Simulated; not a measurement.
# Br3S4, PBE: a self-consistent calculation at fixed positions

Program: an electronic-structure code (development build), plane waves with its own PAW datasets. The cell is a crystal's, with a point defect. It was generated, and needn't be a real material.

## Input

Lengths are in Å, energies in eV and positions fractional. Keys for the starting density, mixing and convergence are left out.

```yaml
crystal:
  lattice:
    - [-13.116011, 0.014865, -0.029745]
    - [0.009523, -3.371272, 2.63634]
    - [0.002043, 3.350161, 2.609019]
  atoms:
    - { symbol: Br, position: [0.837146, 0.940639, 0.054925] }
    - { symbol: Br, position: [0.168843, 0.033519, 0.944129] }
    - { symbol: Br, position: [0.337413, 0.545513, 0.460916] }
    - { symbol: S, position: [0.950985, 0.189287, 0.392924] }
    - { symbol: S, position: [0.044741, 0.412561, 0.181331] }
    - { symbol: S, position: [0.549842, 0.711609, 0.90133] }
    - { symbol: S, position: [0.452414, 0.895758, 0.702619] }
kpoints:
  mp_grid: { grid: [2, 4, 5], shift: [0.0, 0.0, 0.5] }
magnetization:
  spin_polarized: false
scf:
  occupations: { method: methfessel_paxton, width: 0.1286 }
hamiltonian:
  pseudopotentials: { kind: paw }
  xc: pbe
total_charge: -2
basis:
  ecutwfc: 420
```

## Result

- Free energy: -11950.3922 eV per cell, -1707.1989 eV per atom (its zero depends on the PAW datasets)
- Energy extrapolated to zero smearing: -11950.3886 eV per cell
- Valence electrons: 47
- k-points at the start of the run: 22
- Spin: not polarised

Electrons near each atom are the smooth valence density's integral over a sphere (radii in Å: Br 1.40, S 1.32). The spheres may overlap, only waves up to 11 Å⁻¹ are summed, and the values aren't ionic charges.

| Atom | Electrons |
|---|---|
| Br 1 | 6.27 |
| Br 2 | 6.16 |
| Br 3 | 6.22 |
| S 4 | 5.76 |
| S 5 | 5.63 |
| S 6 | 5.76 |
| S 7 | 5.89 |

Long-wave Fourier components of the smooth valence density, as its integral over the cell times exp(-iG·r), in electrons:

| h k l | d, Å | Re | Im |
|---|---|---|---|
| 1 0 0 | 13.116 | 3.23 | -5.65 |
| 2 0 0 | 6.558 | 8.32 | 5.39 |
| 3 0 0 | 4.372 | -4.46 | 0.62 |
| 0 1 0 | 4.151 | 4.48 | 2.59 |
| 0 0 1 | 4.119 | 4.66 | -0.92 |
| 1 -1 0 | 3.963 | 3.47 | 14.1 |
| 1 1 0 | 3.952 | 1.35 | -7.67 |
| 1 0 -1 | 3.932 | 1.18 | 13.4 |
| 1 0 1 | 3.927 | 4.56 | -6.87 |
| 2 -1 0 | 3.515 | -0.73 | 1.08 |
| 2 1 0 | 3.500 | -2.74 | 0.56 |
| 2 0 -1 | 3.491 | -3.36 | -7.24 |
| 2 0 1 | 3.485 | 0.65 | -6.84 |
| 0 1 -1 | 3.361 | 11.8 | -1.36 |

This state isn't known to be the ground state.
